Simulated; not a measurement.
# NaRhRb2F5, r2SCAN: a self-consistent calculation at fixed positions

Program: an electronic-structure code (development build), plane waves with its own PAW datasets. The cell is a crystal's, with a point defect. It was generated, and needn't be a real material.

## Input

Lengths are in Å, energies in eV and positions fractional. Keys for the starting density, mixing and convergence are left out.

```yaml
crystal:
  lattice:
    - [0.107979, 4.359873, 4.23278]
    - [4.540018, -0.127872, 4.46863]
    - [4.239614, 4.29532, 0.172533]
  atoms:
    - { symbol: Na, position: [0.533096, 0.498872, 0.494404] }
    - { symbol: Rh, position: [0.980629, 0.01086, 0.016519] }
    - { symbol: Rb, position: [0.219636, 0.233742, 0.26416] }
    - { symbol: Rb, position: [0.773907, 0.777327, 0.73631] }
    - { symbol: F, position: [0.78973, 0.210828, 0.231453] }
    - { symbol: F, position: [0.207837, 0.774585, 0.240671] }
    - { symbol: F, position: [0.242689, 0.786726, 0.753099] }
    - { symbol: F, position: [0.225821, 0.243719, 0.770561] }
    - { symbol: F, position: [0.789193, 0.720449, 0.252708] }
kpoints:
  mp_grid: { grid: [4, 4, 4], shift: [0.5, 0.5, 0.0] }
magnetization:
  spin_polarized: false
scf:
  occupations: { method: fermi_dirac }
  lower_state_search: "off"
hamiltonian:
  pseudopotentials: { kind: paw }
  xc: r2scan
total_charge: 2
basis:
  ecutwfc: 500
```

## Result

- Free energy: -18522.7965 eV per cell, -2058.0885 eV per atom (its zero depends on the PAW datasets)
- Energy extrapolated to zero smearing: -18522.6944 eV per cell
- Valence electrons: 77
- k-points at the start of the run: 32
- Spin: not polarised

Electrons near each atom are the smooth valence density's integral over a sphere (radii in Å: Na 1.40, Rh 1.40, Rb 1.40, F 0.96). The spheres may overlap, only waves up to 11 Å⁻¹ are summed, and the values aren't ionic charges.

| Atom | Electrons |
|---|---|
| Na 1 | 8.31 |
| Rh 2 | 16.13 |
| Rb 3 | 7.41 |
| Rb 4 | 7.41 |
| F 5 | 6.73 |
| F 6 | 6.60 |
| F 7 | 6.61 |
| F 8 | 6.62 |
| F 9 | 6.64 |

Long-wave Fourier components of the smooth valence density, as its integral over the cell times exp(-iG·r), in electrons:

| h k l | d, Å | Re | Im |
|---|---|---|---|
| 0 1 0 | 5.255 | 11.0 | 5.56 |
| 1 1 1 | 5.057 | 7.27 | -5.89 |
| 1 0 0 | 4.881 | 14.2 | -3.45 |
| 0 0 1 | 4.787 | 6.56 | -8.12 |
| 1 0 1 | 4.388 | 27.5 | -5.49 |
| 0 1 1 | 4.318 | 14.9 | -2.19 |
| 1 1 0 | 4.250 | 14.8 | -1.96 |
| 1 2 1 | 3.183 | 9.77 | -3.52 |
| 1 -1 0 | 3.146 | 21.4 | -1.83 |
| 0 1 -1 | 3.071 | 20.3 | -1.39 |
| 2 1 1 | 3.035 | 19.9 | -5.06 |
| 1 1 2 | 3.014 | 20.2 | -4.84 |
| 1 0 -1 | 2.896 | 8.29 | 3.21 |
| 0 2 1 | 2.711 | -4.56 | 1.85 |

This state isn't known to be the ground state.
